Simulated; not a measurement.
# SLi, LDA: a self-consistent calculation at fixed positions

Program: an electronic-structure code (development build), plane waves with its own PAW datasets. The system is an isolated atom, molecule or cluster in a periodic box.

## Input

Lengths are in Å, energies in eV and positions fractional. Keys for the starting density, mixing and convergence are left out.

```yaml
crystal:
  lattice:
    - [11.377648, 0.0, 0.0]
    - [0.0, 9.805577, 0.0]
    - [0.0, 0.0, 11.379028]
  atoms:
    - { symbol: S, position: [0.689988, 0.451393, 0.047156] }
    - { symbol: Li, position: [0.663225, 0.461153, 0.866332] }
kpoints:
  mp_grid: { grid: [1, 1, 1], shift: [0.0, 0.0, 0.0] }
magnetization:
  spin_polarized: false
scf:
  occupations: { method: cold, width: 0.2963 }
  lower_state_search: "off"
hamiltonian:
  pseudopotentials: { kind: paw }
  xc: lda
basis:
  ecutwfc: 420
```

## Result

- Free energy: -1068.9777 eV per cell, -534.4888 eV per atom (its zero depends on the PAW datasets)
- Energy extrapolated to zero smearing: -1068.9652 eV per cell
- Valence electrons: 9
- k-points at the start of the run: 1
- Spin: not polarised

Electrons near each atom are the smooth valence density's integral over a sphere (radii in Å: S 1.32, Li 1.40). The spheres may overlap, only waves up to 11 Å⁻¹ are summed, and the values aren't ionic charges.

| Atom | Electrons |
|---|---|
| S 1 | 5.02 |
| Li 2 | 2.73 |

Long-wave Fourier components of the smooth valence density, as its integral over the cell times exp(-iG·r), in electrons:

| h k l | d, Å | Re | Im |
|---|---|---|---|
| 0 0 1 | 11.379 | 7.54 | -0.08 |
| 1 0 0 | 11.378 | -3.47 | 7.73 |
| 0 1 0 | 9.806 | -7.98 | -2.37 |
| 1 0 1 | 8.046 | -2.74 | 6.25 |
| 1 0 -1 | 8.046 | -2.97 | 6.72 |
| 0 1 1 | 7.428 | -6.75 | -2.05 |
| 0 1 -1 | 7.428 | -6.58 | -1.95 |
| 1 1 0 | 7.428 | 5.14 | -5.96 |
| 1 -1 0 | 7.428 | 1.06 | -7.77 |
| 1 1 1 | 6.220 | 4.23 | -4.81 |
| 1 1 -1 | 6.220 | 4.30 | -5.17 |
| 1 -1 1 | 6.220 | 0.85 | -6.14 |
| 1 -1 -1 | 6.220 | 0.79 | -6.84 |
| 0 0 2 | 5.689 | 4.14 | -0.48 |

This state isn't known to be the ground state.
